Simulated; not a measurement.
# P8Pb6, a composed functional: a self-consistent calculation at fixed positions

Program: an electronic-structure code (development build), plane waves with its own PAW datasets. The cell is a known structure type with other elements put in, then strained and with its atoms displaced. It was generated, and needn't be a real material.

## Input

Lengths are in Å, energies in eV and positions fractional. Keys for the starting density, mixing and convergence are left out.

```yaml
crystal:
  lattice:
    - [-6.970237, -0.083408, 2.841799]
    - [0.099912, -0.033407, 5.924865]
    - [0.131865, 8.576449, 2.912903]
  atoms:
    - { symbol: P, position: [0.274393, 0.424759, 0.853295] }
    - { symbol: P, position: [0.713165, 0.576387, 0.159274] }
    - { symbol: P, position: [0.182409, 0.979788, 0.365711] }
    - { symbol: P, position: [0.836945, 0.506377, 0.648711] }
    - { symbol: P, position: [0.831827, 0.822109, 0.999635] }
    - { symbol: P, position: [0.150226, 0.678309, 0.002026] }
    - { symbol: P, position: [0.676947, 0.909116, 0.500003] }
    - { symbol: P, position: [0.341053, 0.076595, 0.475373] }
    - { symbol: Pb, position: [0.490334, 0.150942, 0.160538] }
    - { symbol: Pb, position: [0.482816, 0.827985, 0.854999] }
    - { symbol: Pb, position: [0.987706, 0.936462, 0.652639] }
    - { symbol: Pb, position: [0.009836, 0.581679, 0.319012] }
    - { symbol: Pb, position: [0.031582, 0.253407, 0.967497] }
    - { symbol: Pb, position: [0.485734, 0.482997, 0.493669] }
kpoints:
  mp_grid: { grid: [3, 4, 2], shift: [0.0, 0.5, 0.5] }
magnetization:
  spin_polarized: false
scf:
  occupations: { method: fermi_dirac, width: 0.0477 }
  lower_state_search: "off"
hamiltonian:
  pseudopotentials: { kind: paw }
  xc: { exchange: { rpw86: 0.1, slater: 0.9 }, correlation: lyp }
basis:
  ecutwfc: 420
```

## Result

- Free energy: -74964.1107 eV per cell, -5354.5793 eV per atom (its zero depends on the PAW datasets)
- Energy extrapolated to zero smearing: -74964.0988 eV per cell
- Valence electrons: 124
- k-points at the start of the run: 12
- Spin: not polarised

Electrons near each atom are the smooth valence density's integral over a sphere (radii in Å: P 1.39, Pb 1.40). The spheres may overlap, only waves up to 11 Å⁻¹ are summed, and the values aren't ionic charges.

| Atom | Electrons |
|---|---|
| P 1 | 4.58 |
| P 2 | 4.51 |
| P 3 | 4.71 |
| P 4 | 4.30 |
| P 5 | 4.75 |
| P 6 | 4.64 |
| P 7 | 4.45 |
| P 8 | 4.84 |
| Pb 9 | 11.89 |
| Pb 10 | 11.86 |
| Pb 11 | 11.92 |
| Pb 12 | 11.94 |
| Pb 13 | 12.06 |
| Pb 14 | 11.87 |

Long-wave Fourier components of the smooth valence density, as its integral over the cell times exp(-iG·r), in electrons:

| h k l | d, Å | Re | Im |
|---|---|---|---|
| 0 0 1 | 8.591 | 1.22 | -0.44 |
| 1 0 0 | 7.016 | 2.57 | -5.09 |
| 1 0 -1 | 5.487 | 2.76 | -5.62 |
| 1 0 1 | 5.384 | 2.33 | 0.92 |
| 0 1 0 | 5.264 | 0.73 | 5.51 |
| 0 1 1 | 5.254 | -3.42 | 2.60 |
| 1 1 0 | 5.170 | -10.6 | 0.79 |
| 1 1 1 | 5.117 | -3.35 | 5.45 |
| 0 0 2 | 4.296 | 11.0 | 4.72 |
| 0 1 -1 | 3.983 | 13.4 | -16.0 |
| 0 1 2 | 3.969 | -12.3 | -17.6 |
| 1 1 -1 | 3.962 | -26.0 | -22.6 |
| 1 1 2 | 3.890 | 22.9 | -16.1 |
| 1 0 -2 | 3.696 | -15.2 | -2.28 |

This state isn't known to be the ground state.
